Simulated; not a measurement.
# Lu2Cl6, r2SCAN: a self-consistent calculation at fixed positions

Program: an electronic-structure code (development build), plane waves with its own PAW datasets. The cell is a known structure type with other elements put in, at an estimated volume. It was generated, and needn't be a real material.

## Input

Lengths are in Å, energies in eV and positions fractional. Keys for the starting density, mixing and convergence are left out.

```yaml
crystal:
  lattice:
    - [7.474294, 0.0, 0.0]
    - [-3.737147, 6.472931, 0.0]
    - [0.0, 0.0, 4.292149]
  atoms:
    - { symbol: Lu, position: [0.3333, 0.6667, 0.25] }
    - { symbol: Lu, position: [0.6666, 0.3333, 0.75] }
    - { symbol: Cl, position: [0.375, 0.292, 0.25] }
    - { symbol: Cl, position: [0.083, 0.375, 0.75] }
    - { symbol: Cl, position: [0.708, 0.083, 0.25] }
    - { symbol: Cl, position: [0.625, 0.708, 0.75] }
    - { symbol: Cl, position: [0.917, 0.625, 0.25] }
    - { symbol: Cl, position: [0.292, 0.917, 0.75] }
kpoints:
  mp_grid: { grid: [3, 3, 4], shift: [0.0, 0.0, 0.5] }
magnetization:
  spin_polarized: false
scf:
  occupations: { method: fermi_dirac }
  lower_state_search: "off"
hamiltonian:
  pseudopotentials: { kind: paw }
  xc: r2scan
basis:
  ecutwfc: 500
```

## Result

- Free energy: -36007.1242 eV per cell, -4500.8905 eV per atom (its zero depends on the PAW datasets)
- Energy extrapolated to zero smearing: -36007.1242 eV per cell
- Valence electrons: 92
- k-points at the start of the run: 10
- Spin: not polarised

Electrons near each atom are the smooth valence density's integral over a sphere (radii in Å: Lu 1.40, Cl 1.28). The spheres may overlap, only waves up to 11 Å⁻¹ are summed, and the values aren't ionic charges.

| Atom | Electrons |
|---|---|
| Lu 1 | 22.44 |
| Lu 2 | 22.44 |
| Cl 3 | 6.21 |
| Cl 4 | 6.21 |
| Cl 5 | 6.21 |
| Cl 6 | 6.21 |
| Cl 7 | 6.21 |
| Cl 8 | 6.21 |

Long-wave Fourier components of the smooth valence density, as the integral over the cell of the density times exp(-iG·r), in electrons:

| h k l | d, Å | Re | Im |
|---|---|---|---|
| 0 1 0 | 6.473 | -23.5 | 0.00 |
| 1 0 0 | 6.473 | -23.5 | -0.01 |
| 1 -1 0 | 6.473 | -23.5 | -0.01 |
| 1 1 0 | 3.737 | 27.1 | 0.01 |
| 1 -2 0 | 3.737 | 27.1 | 0.01 |
| 2 -1 0 | 3.737 | 27.1 | 0.02 |
| 0 1 1 | 3.577 | 25.6 | 0.00 |
| 0 1 -1 | 3.577 | -25.6 | 0.00 |
| 1 0 1 | 3.577 | -25.6 | -0.01 |
| 1 0 -1 | 3.577 | 25.6 | 0.01 |
| 1 -1 1 | 3.577 | 25.6 | 0.01 |
| 1 -1 -1 | 3.577 | -25.6 | -0.01 |
| 0 2 0 | 3.236 | -20.4 | 0.00 |
| 2 0 0 | 3.236 | -20.3 | -0.01 |

This state isn't known to be the ground state.
